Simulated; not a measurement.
# O8Zn4Sr4, r2SCAN: a self-consistent calculation at fixed positions

Program: an electronic-structure code (development build), plane waves with its own PAW datasets. The cell is a slab in vacuum. It was generated, and needn't be a real material.

## Input

Lengths are in Å, energies in eV and positions fractional. Keys for the starting density, mixing and convergence are left out.

```yaml
crystal:
  lattice:
    - [12.935707, 0.0, 0.0]
    - [-0.004381, 3.363326, 0.0]
    - [0.0, 0.0, 21.40429579]
  atoms:
    - { symbol: O, position: [0.522527, 0.2604, 0.45000192] }
    - { symbol: O, position: [0.111334, 0.772576, 0.57150748] }
    - { symbol: O, position: [0.674417, 0.746114, 0.55117397] }
    - { symbol: O, position: [0.08351, 0.269177, 0.42610392] }
    - { symbol: Zn, position: [0.757886, 0.260441, 0.53735548] }
    - { symbol: Zn, position: [0.143031, 0.752946, 0.39711655] }
    - { symbol: Zn, position: [0.435926, 0.764705, 0.45810106] }
    - { symbol: Zn, position: [0.051797, 0.276669, 0.60288346] }
    - { symbol: O, position: [0.900433, 0.247593, 0.56960877] }
    - { symbol: O, position: [0.379823, 0.754394, 0.55075052] }
    - { symbol: O, position: [0.295709, 0.745733, 0.42686917] }
    - { symbol: O, position: [0.815684, 0.271855, 0.45264427] }
    - { symbol: Sr, position: [0.245398, 0.268812, 0.51661613] }
    - { symbol: Sr, position: [0.664938, 0.746716, 0.425213] }
    - { symbol: Sr, position: [0.956186, 0.760339, 0.48793293] }
    - { symbol: Sr, position: [0.529686, 0.252353, 0.5764904] }
kpoints:
  mp_grid: { grid: [2, 5, 1], shift: [0.0, 0.5, 0.0] }
magnetization:
  spin_polarized: false
scf:
  occupations: { method: fermi_dirac }
  lower_state_search: "off"
hamiltonian:
  pseudopotentials: { kind: paw }
  xc: r2scan
efield:
  axis: 3
  dipole_correction: true
basis:
  ecutwfc: 500
```

## Result

- Free energy: -32081.2486 eV per cell, -2005.0780 eV per atom (its zero depends on the PAW datasets)
- Energy extrapolated to zero smearing: -32081.2483 eV per cell
- Valence electrons: 136
- k-points at the start of the run: 6
- Spin: not polarised

Electrons near each atom are the smooth valence density's integral over a sphere (radii in Å: O 0.95, Zn 1.40, Sr 1.40). The spheres may overlap, only waves up to 11 Å⁻¹ are summed, and the values aren't ionic charges.

| Atom | Electrons |
|---|---|
| O 1 | 5.66 |
| O 2 | 5.65 |
| O 3 | 5.66 |
| O 4 | 5.65 |
| Zn 5 | 11.79 |
| Zn 6 | 11.46 |
| Zn 7 | 11.65 |
| Zn 8 | 11.41 |
| O 9 | 5.64 |
| O 10 | 5.63 |
| O 11 | 5.63 |
| O 12 | 5.64 |
| Sr 13 | 8.09 |
| Sr 14 | 8.08 |
| Sr 15 | 8.11 |
| Sr 16 | 8.06 |

Long-wave Fourier components of the smooth valence density, as the integral over the cell of the density times exp(-iG·r), in electrons:

| h k l | d, Å | Re | Im |
|---|---|---|---|
| 0 0 1 | 21.404 | -123 | 0.00 |
| 1 0 0 | 12.936 | 5.90 | -4.42 |
| 1 0 1 | 11.071 | -8.81 | 6.27 |
| 1 0 -1 | 11.071 | 2.23 | -1.58 |
| 0 0 2 | 10.702 | 89.8 | -0.06 |
| 1 0 2 | 8.246 | 6.22 | -3.99 |
| 1 0 -2 | 8.246 | -12.5 | 9.59 |
| 0 0 3 | 7.135 | -45.8 | 0.21 |
| 2 0 0 | 6.468 | 4.52 | -12.0 |
| 1 0 3 | 6.247 | -0.61 | -0.43 |
| 1 0 -3 | 6.247 | 20.5 | -16.4 |
| 2 0 1 | 6.191 | -5.21 | 14.2 |
| 2 0 -1 | 6.191 | -0.66 | 1.52 |
| 2 0 2 | 5.535 | 2.07 | -5.89 |

This state isn't known to be the ground state.
